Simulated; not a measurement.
# Mn2Er4H2, PBE +U: a self-consistent calculation at fixed positions

Program: an electronic-structure code (development build), plane waves with its own PAW datasets. The cell is a known structure type with other elements put in, at an estimated volume. It was generated, and needn't be a real material.

## Input

Lengths are in Å, energies in eV and positions fractional. Keys for the starting density, mixing and convergence are left out.

```yaml
crystal:
  lattice:
    - [6.17130216, 0.0, 0.0]
    - [0.0, 5.45229102, 0.0]
    - [0.0, 0.0, 3.75384858]
  atoms:
    - { symbol: Mn, position: [0.0, 0.262, 0.0], spin: 4.5 }
    - { symbol: Mn, position: [0.5, 0.738, 0.5], spin: 4.5 }
    - { symbol: Er, position: [0.345, 0.509, 0.0], spin: 3.0 }
    - { symbol: Er, position: [0.845, 0.491, 0.5], spin: 3.0 }
    - { symbol: Er, position: [0.636, 0.015, 0.0], spin: 3.0 }
    - { symbol: Er, position: [0.136, 0.985, 0.5], spin: 3.0 }
    - { symbol: H, position: [0.473, 0.215, 0.0], spin: 0.0 }
    - { symbol: H, position: [0.973, 0.785, 0.5], spin: 0.0 }
kpoints:
  mp_grid: { grid: [3, 4, 5], shift: [0.5, 0.5, 0.5] }
magnetization:
  spin_polarized: true
scf:
  occupations: { method: fermi_dirac }
hamiltonian:
  pseudopotentials: { kind: paw }
  xc: pbe
  hubbard:
    projectors: all-electron-ortho-atomic
    sites:
      - { species: Er, l: f, u_eff: 7.33 }
      - { species: Mn, l: d, u_eff: 5.22 }
basis:
  ecutwfc: 420
```

## Result

- Free energy: -56159.3051 eV per cell, -7019.9131 eV per atom (its zero depends on the PAW datasets)
- Energy extrapolated to zero smearing: -56159.2355 eV per cell
- Valence electrons: 120
- k-points at the start of the run: 12
- Spin: collinear
- Total spin moment of the cell: about 7.1 μB

Electrons near each atom are the smooth valence density's integral over a sphere (radii in Å: Mn 1.40, Er 1.40, H 0.66). The spheres may overlap, only waves up to 11 Å⁻¹ are summed, and the values aren't ionic charges. The spin moments are the program's own, from other spheres that don't overlap.

| Atom | Electrons | Spin moment, μB |
|---|---|---|
| Mn 1 | 14.97 | -3.27 |
| Mn 2 | 14.97 | -3.27 |
| Er 3 | 20.35 | 2.89 |
| Er 4 | 20.35 | 2.89 |
| Er 5 | 20.49 | 2.60 |
| Er 6 | 20.49 | 2.60 |
| H 7 | 0.97 | 0.00 |
| H 8 | 0.97 | 0.00 |

Long-wave Fourier components of the smooth valence density, as its integral over the cell times exp(-iG·r), in electrons:

| h k l | d, Å | Re | Im |
|---|---|---|---|
| 0 1 0 | 5.452 | -1.71 | 0.00 |
| 1 1 0 | 4.086 | 3.73 | -21.5 |
| 1 -1 0 | 4.086 | -3.73 | 21.5 |
| 1 0 1 | 3.207 | -16.6 | -2.39 |
| 1 0 -1 | 3.207 | -16.6 | -2.39 |
| 0 1 1 | 3.092 | 0.00 | -23.8 |
| 0 1 -1 | 3.092 | 0.00 | -23.8 |
| 2 0 0 | 3.086 | 7.97 | -1.20 |
| 1 1 1 | 2.764 | -4.33 | 42.7 |
| 1 1 -1 | 2.764 | -4.33 | 42.7 |
| 1 -1 1 | 2.764 | -4.33 | 42.7 |
| 1 -1 -1 | 2.764 | -4.33 | 42.7 |
| 0 2 0 | 2.726 | 32.3 | 0.00 |
| 2 1 0 | 2.685 | 4.95 | -50.6 |

This state isn't known to be the ground state. An open f shell has many self-consistent states, and a run often ends in a higher one.
